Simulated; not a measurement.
# Hg4Br4Ag4S4, a composed functional: a self-consistent calculation at fixed positions

Program: an electronic-structure code (development build), plane waves with its own PAW datasets. The cell is a slab in vacuum. It was generated, and needn't be a real material.

## Input

Lengths are in Å, energies in eV and positions fractional. Keys for the starting density, mixing and convergence are left out.

```yaml
crystal:
  lattice:
    - [19.447306, 0.0, 0.0]
    - [0.057631, -9.770194, 0.0]
    - [0.0, 0.0, 12.908948]
  atoms:
    - { symbol: Hg, position: [0.554999, 0.249988, 0.02839] }
    - { symbol: Hg, position: [0.79048, 0.742104, 0.106011] }
    - { symbol: Br, position: [0.149957, 0.253813, 0.046006] }
    - { symbol: Br, position: [0.169361, 0.734088, 0.070384] }
    - { symbol: Br, position: [0.402464, 0.246514, 0.129091] }
    - { symbol: Br, position: [0.418734, 0.741365, 0.173995] }
    - { symbol: Ag, position: [0.278103, 0.087759, 0.102245] }
    - { symbol: Ag, position: [0.262341, 0.4398, 0.076162] }
    - { symbol: Ag, position: [0.077947, 0.558937, 0.010692] }
    - { symbol: Ag, position: [0.078434, 0.934192, 0.042128] }
    - { symbol: S, position: [0.558863, 0.016841, 0.040094] }
    - { symbol: S, position: [0.556979, 0.509184, 0.033803] }
    - { symbol: S, position: [0.779989, 0.51258, 0.100768] }
    - { symbol: S, position: [0.796456, 0.011824, 0.101257] }
    - { symbol: Hg, position: [0.91682, 0.007217, 0.168746] }
    - { symbol: Hg, position: [0.905203, 0.499796, 0.154243] }
kpoints:
  mp_grid: { grid: [1, 2, 1], shift: [0.0, 0.5, 0.0] }
magnetization:
  spin_polarized: false
scf:
  occupations: { method: fermi_dirac }
  lower_state_search: "off"
hamiltonian:
  pseudopotentials: { kind: paw }
  xc: { exchange: r2scan, correlation: pbesol }
basis:
  ecutwfc: 500
```

## Result

- Free energy: -100637.1973 eV per cell, -6289.8248 eV per atom (its zero depends on the PAW datasets)
- Energy extrapolated to zero smearing: -100636.9083 eV per cell
- Valence electrons: 208
- k-points at the start of the run: 1
- Spin: not polarised

Electrons near each atom are the smooth valence density's integral over a sphere (radii in Å: Hg 1.40, Br 1.40, Ag 1.40, S 1.32). The spheres may overlap, only waves up to 11 Å⁻¹ are summed, and the values aren't ionic charges.

| Atom | Electrons |
|---|---|
| Hg 1 | 18.57 |
| Hg 2 | 18.58 |
| Br 3 | 6.02 |
| Br 4 | 6.09 |
| Br 5 | 5.98 |
| Br 6 | 5.89 |
| Ag 7 | 17.71 |
| Ag 8 | 17.69 |
| Ag 9 | 17.78 |
| Ag 10 | 17.77 |
| S 11 | 5.08 |
| S 12 | 4.92 |
| S 13 | 5.29 |
| S 14 | 5.10 |
| Hg 15 | 18.47 |
| Hg 16 | 18.48 |

Long-wave Fourier components of the smooth valence density, as the integral over the cell of the density times exp(-iG·r), in electrons:

| h k l | d, Å | Re | Im |
|---|---|---|---|
| 1 0 0 | 19.447 | 35.2 | -11.3 |
| 0 0 1 | 12.909 | 163 | -99.3 |
| 1 0 1 | 10.755 | 28.5 | -39.8 |
| 1 0 -1 | 10.755 | 17.4 | 5.30 |
| 0 1 0 | 9.770 | -3.65 | -3.52 |
| 2 0 0 | 9.723 | -1.35 | 7.96 |
| 1 1 0 | 8.751 | -21.5 | 35.0 |
| 1 -1 0 | 8.710 | 19.9 | -34.4 |
| 0 1 1 | 7.790 | -3.30 | -10.6 |
| 0 1 -1 | 7.790 | -9.22 | -1.59 |
| 2 0 1 | 7.767 | 36.4 | -5.81 |
| 2 0 -1 | 7.767 | -39.3 | -24.8 |
| 1 1 1 | 7.244 | -13.5 | 47.7 |
| 1 1 -1 | 7.244 | -21.9 | 22.5 |

This state isn't known to be the ground state.
